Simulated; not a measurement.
# FeF6Rb2K, PBE: a self-consistent calculation at fixed positions

Program: an electronic-structure code (development build), plane waves with its own PAW datasets. The cell is strained, with displaced atoms. It was generated, and needn't be a real material.

## Input

Lengths are in Å, energies in eV and positions fractional. Keys for the starting density, mixing and convergence are left out.

```yaml
crystal:
  lattice:
    - [0.008235, 4.497121, 4.533925]
    - [4.445993, 0.107784, 4.434376]
    - [4.44135, 4.392929, 0.112427]
  atoms:
    - { symbol: Fe, position: [0.998665, 0.017949, 0.983889] }
    - { symbol: F, position: [0.792427, 0.220617, 0.199293] }
    - { symbol: F, position: [0.226589, 0.775615, 0.221241] }
    - { symbol: F, position: [0.193497, 0.794123, 0.785261] }
    - { symbol: F, position: [0.776067, 0.204097, 0.796346] }
    - { symbol: F, position: [0.211607, 0.209528, 0.801784] }
    - { symbol: F, position: [0.778351, 0.796301, 0.208904] }
    - { symbol: Rb, position: [0.261686, 0.222227, 0.261546] }
    - { symbol: Rb, position: [0.761208, 0.73638, 0.750974] }
    - { symbol: K, position: [0.487908, 0.511091, 0.504526] }
kpoints:
  mp_grid: { grid: [4, 4, 4], shift: [0.5, 0.5, 0.0] }
magnetization:
  spin_polarized: false
scf:
  occupations: { method: fermi_dirac }
  lower_state_search: "off"
hamiltonian:
  pseudopotentials: { kind: paw }
  xc: pbe
basis:
  ecutwfc: 420
```

## Result

- Free energy: -17411.1289 eV per cell, -1741.1129 eV per atom (its zero depends on the PAW datasets)
- Energy extrapolated to zero smearing: -17410.9949 eV per cell
- Valence electrons: 85
- k-points at the start of the run: 32
- Spin: not polarised

Electrons near each atom are the smooth valence density's integral over a sphere (radii in Å: Fe 1.40, F 0.96, Rb 1.40, K 1.40). The spheres may overlap, only waves up to 11 Å⁻¹ are summed, and the values aren't ionic charges.

| Atom | Electrons |
|---|---|
| Fe 1 | 16.90 |
| F 2 | 6.71 |
| F 3 | 6.68 |
| F 4 | 6.71 |
| F 5 | 6.72 |
| F 6 | 6.73 |
| F 7 | 6.69 |
| Rb 8 | 7.44 |
| Rb 9 | 7.44 |
| K 10 | 7.93 |

Long-wave Fourier components of the smooth valence density, as its integral over the cell times exp(-iG·r), in electrons:

| h k l | d, Å | Re | Im |
|---|---|---|---|
| 1 1 1 | 5.191 | 13.7 | 0.17 |
| 1 0 0 | 5.178 | 15.5 | -0.18 |
| 0 1 0 | 5.023 | 16.6 | -0.91 |
| 0 0 1 | 5.016 | 16.5 | 1.39 |
| 0 1 1 | 4.439 | 22.1 | -2.47 |
| 1 1 0 | 4.424 | 21.9 | -1.50 |
| 1 0 1 | 4.387 | 21.3 | 4.98 |
| 2 1 1 | 3.193 | 15.9 | 0.86 |
| 1 2 1 | 3.138 | 16.2 | 0.60 |
| 1 0 -1 | 3.129 | 17.4 | -0.88 |
| 1 1 2 | 3.122 | 16.2 | -0.32 |
| 1 -1 0 | 3.119 | 16.3 | 0.83 |
| 0 1 -1 | 3.043 | 16.3 | -3.57 |
| 2 2 1 | 2.705 | 2.01 | -0.90 |

This state isn't known to be the ground state.
